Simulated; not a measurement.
# TbPd2Si2, PBE: a self-consistent calculation at fixed positions

Program: an electronic-structure code (development build), plane waves with its own PAW datasets. The cell is disordered. It was generated, and needn't be a real material.

## Input

Lengths are in Å, energies in eV and positions fractional. Keys for the starting density, mixing and convergence are left out.

```yaml
crystal:
  lattice:
    - [3.742478, -0.384256, 1.109465]
    - [0.128072, 4.775976, 1.201414]
    - [-3.159699, 0.055986, 4.127893]
  atoms:
    - { symbol: Tb, position: [0.653698, 0.672785, 0.753982] }
    - { symbol: Pd, position: [0.47745, 0.242366, 0.4116] }
    - { symbol: Pd, position: [0.928059, 0.927604, 0.312136] }
    - { symbol: Si, position: [0.344575, 0.717892, 0.145847] }
    - { symbol: Si, position: [0.129775, 0.275661, 0.715349] }
kpoints:
  mp_grid: { grid: [5, 4, 4], shift: [0.0, 0.0, 0.0] }
magnetization:
  spin_polarized: false
scf:
  occupations: { method: fermi_dirac }
  lower_state_search: "off"
hamiltonian:
  pseudopotentials: { kind: paw }
  xc: pbe
basis:
  ecutwfc: 420
```

## Result

- Free energy: -25157.8173 eV per cell, -5031.5635 eV per atom (its zero depends on the PAW datasets)
- Energy extrapolated to zero smearing: -25157.4207 eV per cell
- Valence electrons: 63
- k-points at the start of the run: 42
- Spin: not polarised

Electrons near each atom are the smooth valence density's integral over a sphere (radii in Å: Tb 1.40, Pd 1.40, Si 1.40). The spheres may overlap, only waves up to 11 Å⁻¹ are summed, and the values aren't ionic charges.

| Atom | Electrons |
|---|---|
| Tb 1 | 17.05 |
| Pd 2 | 17.52 |
| Pd 3 | 17.47 |
| Si 4 | 3.53 |
| Si 5 | 3.21 |

Long-wave Fourier components of the smooth valence density, as its integral over the cell times exp(-iG·r), in electrons:

| h k l | d, Å | Re | Im |
|---|---|---|---|
| 0 1 0 | 4.826 | 6.20 | 5.13 |
| 0 0 1 | 4.758 | -17.1 | -6.15 |
| 0 1 1 | 3.791 | -16.0 | -6.95 |
| 1 0 0 | 3.655 | -8.56 | 12.3 |
| 1 0 -1 | 3.596 | 12.0 | 8.88 |
| 0 1 -1 | 3.092 | 5.18 | 25.1 |
| 1 1 0 | 3.020 | -0.24 | 9.42 |
| 1 -1 -1 | 3.003 | 2.07 | 8.89 |
| 1 -1 0 | 2.818 | 22.9 | -8.41 |
| 1 1 -1 | 2.778 | -23.7 | -1.29 |
| 1 0 1 | 2.494 | -0.33 | -8.62 |
| 1 0 -2 | 2.439 | -2.49 | -8.61 |
| 0 2 0 | 2.413 | -9.83 | -1.32 |
| 0 0 2 | 2.379 | -12.3 | 14.8 |

This state isn't known to be the ground state.
